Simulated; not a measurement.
# Cu2Si2Sm2, PBEsol: a self-consistent calculation at fixed positions

Program: an electronic-structure code (development build), plane waves with its own PAW datasets. The cell is a slab in vacuum. It was generated, and needn't be a real material.

## Input

Lengths are in Å, energies in eV and positions fractional. Keys for the starting density, mixing and convergence are left out.

```yaml
crystal:
  lattice:
    - [4.077867, 0.0, 0.0]
    - [-2.035194, 3.500061, 0.0]
    - [0.0, 0.0, 16.206134]
  symmetry: { detect: false, time_reversal: true }
  atoms:
    - { symbol: Cu, position: [0.396315, 0.686262, 0.278715], spin: 1.0 }
    - { symbol: Cu, position: [0.664902, 0.312195, 0.079069], spin: 1.0 }
    - { symbol: Si, position: [0.254504, 0.617702, 0.056312] }
    - { symbol: Si, position: [0.679561, 0.366023, 0.281803] }
    - { symbol: Sm, position: [0.021208, 0.034591, 0.174618], spin: 5.0 }
    - { symbol: Sm, position: [0.97952, 0.974699, 0.396317], spin: 5.0 }
kpoints:
  mp_grid: { grid: [5, 5, 1], shift: [0.0, 0.0, 0.0] }
magnetization:
  spin_polarized: true
scf:
  occupations: { method: fermi_dirac }
  lower_state_search: standard
hamiltonian:
  pseudopotentials: { kind: paw }
  xc: pbesol
basis:
  ecutwfc: 420
```

## Result

- Free energy: -30709.7112 eV per cell, -5118.2852 eV per atom (its zero depends on the PAW datasets)
- Energy extrapolated to zero smearing: -30709.4191 eV per cell
- Valence electrons: 78
- k-points at the start of the run: 13
- Spin: collinear
- Total spin moment of the cell: about 12.0 μB

Electrons near each atom are the smooth valence density's integral over a sphere (radii in Å: Cu 1.40, Si 1.40, Sm 1.40). The spheres may overlap, only waves up to 11 Å⁻¹ are summed, and the values aren't ionic charges. The spin moments are the program's own, from other spheres that don't overlap.

| Atom | Electrons | Spin moment, μB |
|---|---|---|
| Cu 1 | 19.01 | -0.01 |
| Cu 2 | 18.84 | 0.03 |
| Si 3 | 3.38 | 0.02 |
| Si 4 | 3.77 | -0.03 |
| Sm 5 | 13.95 | 5.34 |
| Sm 6 | 13.82 | 5.66 |

Long-wave Fourier components of the smooth valence density, as the integral over the cell of the density times exp(-iG·r), in electrons:

| h k l | d, Å | Re | Im |
|---|---|---|---|
| 0 0 1 | 16.206 | 10.8 | -55.9 |
| 0 0 2 | 8.103 | -12.4 | -7.47 |
| 0 0 3 | 5.402 | 5.47 | -12.5 |
| 0 0 4 | 4.051 | -5.97 | -12.9 |
| 1 0 0 | 3.525 | -1.08 | 3.91 |
| 1 -1 0 | 3.522 | 5.21 | 2.81 |
| 0 1 0 | 3.500 | 5.45 | -0.87 |
| 1 0 1 | 3.445 | -10.2 | 11.9 |
| 1 0 -1 | 3.445 | -5.43 | 8.26 |
| 1 -1 1 | 3.442 | -3.17 | -17.2 |
| 1 -1 -1 | 3.442 | -19.9 | -5.92 |
| 0 1 1 | 3.421 | -2.68 | -20.4 |
| 0 1 -1 | 3.421 | -13.5 | -11.8 |
| 0 0 5 | 3.241 | -9.23 | -12.6 |

This state isn't known to be the ground state. An open f shell has many self-consistent states, and a run often ends in a higher one.
